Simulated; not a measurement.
# La2Si4C4, r2SCAN: a self-consistent calculation at fixed positions

Program: an electronic-structure code (development build), plane waves with its own PAW datasets. The cell is a known structure type with other elements put in, then strained and with its atoms displaced. It was generated, and needn't be a real material.

## Input

Lengths are in Å, energies in eV and positions fractional. Keys for the starting density, mixing and convergence are left out.

```yaml
crystal:
  lattice:
    - [6.000734, -0.012887, 0.024162]
    - [-0.012887, 5.686574, 0.170139]
    - [0.017706, 0.124682, 4.318947]
  atoms:
    - { symbol: La, position: [0.007615, 0.99708, 0.011715] }
    - { symbol: La, position: [0.499773, 0.506223, 0.011233] }
    - { symbol: Si, position: [0.376598, 0.868635, 0.499627] }
    - { symbol: Si, position: [0.12812, 0.364824, 0.517448] }
    - { symbol: Si, position: [0.632811, 0.1476, 0.522685] }
    - { symbol: Si, position: [0.863944, 0.641951, 0.503628] }
    - { symbol: C, position: [0.147268, 0.669451, 0.470832] }
    - { symbol: C, position: [0.329768, 0.169644, 0.492047] }
    - { symbol: C, position: [0.853104, 0.338846, 0.488486] }
    - { symbol: C, position: [0.660049, 0.827028, 0.496184] }
kpoints:
  mp_grid: { grid: [3, 3, 4], shift: [0.0, 0.5, 0.0] }
magnetization:
  spin_polarized: false
scf:
  occupations: { method: fermi_dirac, width: 0.0122 }
  lower_state_search: "off"
hamiltonian:
  pseudopotentials: { kind: paw }
  xc: r2scan
basis:
  ecutwfc: 500
```

## Result

- Free energy: -16088.6852 eV per cell, -1608.8685 eV per atom (its zero depends on the PAW datasets)
- Energy extrapolated to zero smearing: -16088.6843 eV per cell
- Valence electrons: 54
- k-points at the start of the run: 19
- Spin: not polarised

Electrons near each atom are the smooth valence density's integral over a sphere (radii in Å: La 1.40, Si 1.40, C 1.06). The spheres may overlap, only waves up to 11 Å⁻¹ are summed, and the values aren't ionic charges.

| Atom | Electrons |
|---|---|
| La 1 | 8.30 |
| La 2 | 8.31 |
| Si 3 | 5.14 |
| Si 4 | 5.53 |
| Si 5 | 4.87 |
| Si 6 | 5.53 |
| C 7 | 4.37 |
| C 8 | 4.38 |
| C 9 | 4.48 |
| C 10 | 4.42 |

Long-wave Fourier components of the smooth valence density, as its integral over the cell times exp(-iG·r), in electrons:

| h k l | d, Å | Re | Im |
|---|---|---|---|
| 1 0 0 | 6.000 | 0.57 | -0.32 |
| 0 1 0 | 5.679 | -0.26 | 0.49 |
| 0 0 1 | 4.313 | -8.11 | -1.37 |
| 1 -1 0 | 4.135 | 5.67 | -0.31 |
| 1 1 0 | 4.115 | 4.71 | -0.82 |
| 0 1 1 | 3.536 | 0.79 | 0.51 |
| 1 0 1 | 3.516 | -0.93 | -0.66 |
| 1 0 -1 | 3.489 | -0.15 | 0.08 |
| 0 1 -1 | 3.342 | -0.30 | -0.02 |
| 1 1 1 | 3.052 | 13.4 | -0.68 |
| 1 -1 -1 | 3.042 | 12.6 | 0.22 |
| 2 0 0 | 3.000 | 3.93 | -0.53 |
| 1 -1 1 | 2.931 | 11.3 | -0.21 |
| 1 1 -1 | 2.908 | 12.1 | 0.82 |

This state isn't known to be the ground state.
